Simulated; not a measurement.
# Sc2Au2Si2, PBE with spin-orbit coupling: a self-consistent calculation at fixed positions

Program: an electronic-structure code (development build), plane waves with its own PAW datasets. The cell is strained, with displaced atoms. It was generated, and needn't be a real material.

## Input

Lengths are in Å, energies in eV and positions fractional. Keys for the starting density, mixing and convergence are left out.

```yaml
crystal:
  lattice:
    - [4.168423, -0.026221, 0.049922]
    - [-2.10692, 3.699086, 0.036838]
    - [0.080632, 0.115257, 6.837746]
  atoms:
    - { symbol: Sc, position: [0.030091, 0.016335, 0.466497] }
    - { symbol: Au, position: [0.675386, 0.341479, 0.240477] }
    - { symbol: Au, position: [0.672712, 0.276546, 0.79231] }
    - { symbol: Sc, position: [0.991096, 0.997992, 0.996564] }
    - { symbol: Si, position: [0.235802, 0.612384, 0.319269] }
    - { symbol: Si, position: [0.331289, 0.656022, 0.691605] }
kpoints:
  mp_grid: { grid: [5, 5, 3], shift: [0.0, 0.0, 0.0] }
magnetization:
  noncollinear: true
  spin_orbit: true
scf:
  occupations: { method: fermi_dirac, width: 0.0105 }
hamiltonian:
  pseudopotentials: { kind: paw_fr }
  xc: pbe
basis:
  ecutwfc: 420
```

## Result

- Free energy: -31919.6410 eV per cell, -5319.9402 eV per atom (its zero depends on the PAW datasets)
- Energy extrapolated to zero smearing: -31919.6404 eV per cell
- Valence electrons: 68
- k-points at the start of the run: 38
- Spin: spinor wavefunctions, with every site's spin moment under 0.01 μB

Electrons near each atom are the smooth valence density's integral over a sphere (radii in Å: Sc 1.40, Au 1.40, Si 1.40). The spheres may overlap, only waves up to 11 Å⁻¹ are summed, and the values aren't ionic charges.

| Atom | Electrons |
|---|---|
| Sc 1 | 9.84 |
| Au 2 | 18.27 |
| Au 3 | 18.12 |
| Sc 4 | 9.56 |
| Si 5 | 4.11 |
| Si 6 | 3.55 |

Long-wave Fourier components of the smooth valence density, as the integral over the cell of the density times exp(-iG·r), in electrons:

| h k l | d, Å | Re | Im |
|---|---|---|---|
| 0 0 1 | 6.833 | 3.25 | -2.28 |
| 0 1 0 | 3.684 | 2.76 | -23.1 |
| 1 -1 0 | 3.648 | -4.98 | -17.6 |
| 1 0 0 | 3.607 | 1.44 | 19.8 |
| 0 0 2 | 3.417 | -12.6 | 8.43 |
| 0 1 1 | 3.290 | 0.98 | -0.12 |
| 1 0 1 | 3.240 | -1.44 | 4.23 |
| 1 -1 1 | 3.224 | -6.08 | -6.81 |
| 1 -1 -1 | 3.212 | 1.59 | 1.65 |
| 0 1 -1 | 3.198 | -1.12 | -7.54 |
| 1 0 -1 | 3.142 | -1.51 | 7.93 |
| 0 1 2 | 2.549 | 21.8 | 17.7 |
| 1 0 2 | 2.528 | 15.8 | -15.1 |
| 1 -1 2 | 2.499 | 24.1 | 11.4 |

This state isn't known to be the ground state.
